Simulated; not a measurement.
# Zr3InF8, PBE: a self-consistent calculation at fixed positions

Program: an electronic-structure code (development build), plane waves with its own PAW datasets. The cell is a known structure type with other elements put in, at an estimated volume. It was generated, and needn't be a real material.

## Input

Lengths are in Å, energies in eV and positions fractional. Keys for the starting density, mixing and convergence are left out.

```yaml
crystal:
  lattice:
    - [0.0, 5.308448, 0.0]
    - [5.308448, 0.0, 0.0]
    - [2.654224, 2.654224, -5.542847]
  atoms:
    - { symbol: Zr, position: [0.5, 0.5, 0.0] }
    - { symbol: Zr, position: [0.75, 0.25, 0.5] }
    - { symbol: Zr, position: [0.25, 0.75, 0.5] }
    - { symbol: In, position: [0.0, 0.0, 0.0] }
    - { symbol: F, position: [0.5414, 0.5414, 0.318] }
    - { symbol: F, position: [0.4586, 0.8594, 0.682] }
    - { symbol: F, position: [0.1406, 0.1406, 0.318] }
    - { symbol: F, position: [0.8594, 0.4586, 0.682] }
    - { symbol: F, position: [0.3074, 0.3074, 0.8192] }
    - { symbol: F, position: [0.6926, 0.1266, 0.1808] }
    - { symbol: F, position: [0.8734, 0.8734, 0.8192] }
    - { symbol: F, position: [0.1266, 0.6926, 0.1808] }
kpoints:
  mp_grid: { grid: [4, 4, 3], shift: [0.5, 0.5, 0.0] }
magnetization:
  spin_polarized: false
scf:
  occupations: { method: gaussian, width: 0.063 }
  lower_state_search: "off"
hamiltonian:
  pseudopotentials: { kind: paw }
  xc: pbe
basis:
  ecutwfc: 420
```

## Result

- Free energy: -24617.5945 eV per cell, -2051.4662 eV per atom (its zero depends on the PAW datasets)
- Energy extrapolated to zero smearing: -24617.5792 eV per cell
- Valence electrons: 105
- k-points at the start of the run: 16
- Spin: not polarised

Electrons near each atom are the smooth valence density's integral over a sphere (radii in Å: Zr 1.40, In 1.40, F 0.96). The spheres may overlap, only waves up to 11 Å⁻¹ are summed, and the values aren't ionic charges.

| Atom | Electrons |
|---|---|
| Zr 1 | 9.95 |
| Zr 2 | 10.11 |
| Zr 3 | 10.11 |
| In 4 | 12.43 |
| F 5 | 6.77 |
| F 6 | 6.77 |
| F 7 | 6.77 |
| F 8 | 6.77 |
| F 9 | 6.79 |
| F 10 | 6.79 |
| F 11 | 6.79 |
| F 12 | 6.79 |

Long-wave Fourier components of the smooth valence density, as its integral over the cell times exp(-iG·r), in electrons:

| h k l | d, Å | Re | Im |
|---|---|---|---|
| 0 0 1 | 5.543 | 1.63 | 0.00 |
| 0 1 0 | 4.788 | 1.68 | 0.00 |
| 0 1 1 | 4.788 | 1.68 | 0.00 |
| 1 0 0 | 4.788 | 1.68 | 0.00 |
| 1 0 1 | 4.788 | 1.68 | 0.00 |
| 1 1 1 | 3.754 | 4.66 | 0.00 |
| 1 -1 0 | 3.754 | 4.66 | 0.00 |
| 1 1 0 | 3.108 | 25.7 | 0.94 |
| 1 1 2 | 3.108 | 25.7 | -0.94 |
| 1 -1 1 | 3.108 | 25.7 | 0.94 |
| 1 -1 -1 | 3.108 | 25.7 | -0.94 |
| 0 1 2 | 3.033 | 7.60 | 0.00 |
| 0 1 -1 | 3.033 | 7.61 | 0.00 |
| 1 0 2 | 3.033 | 7.60 | 0.00 |

This state isn't known to be the ground state.
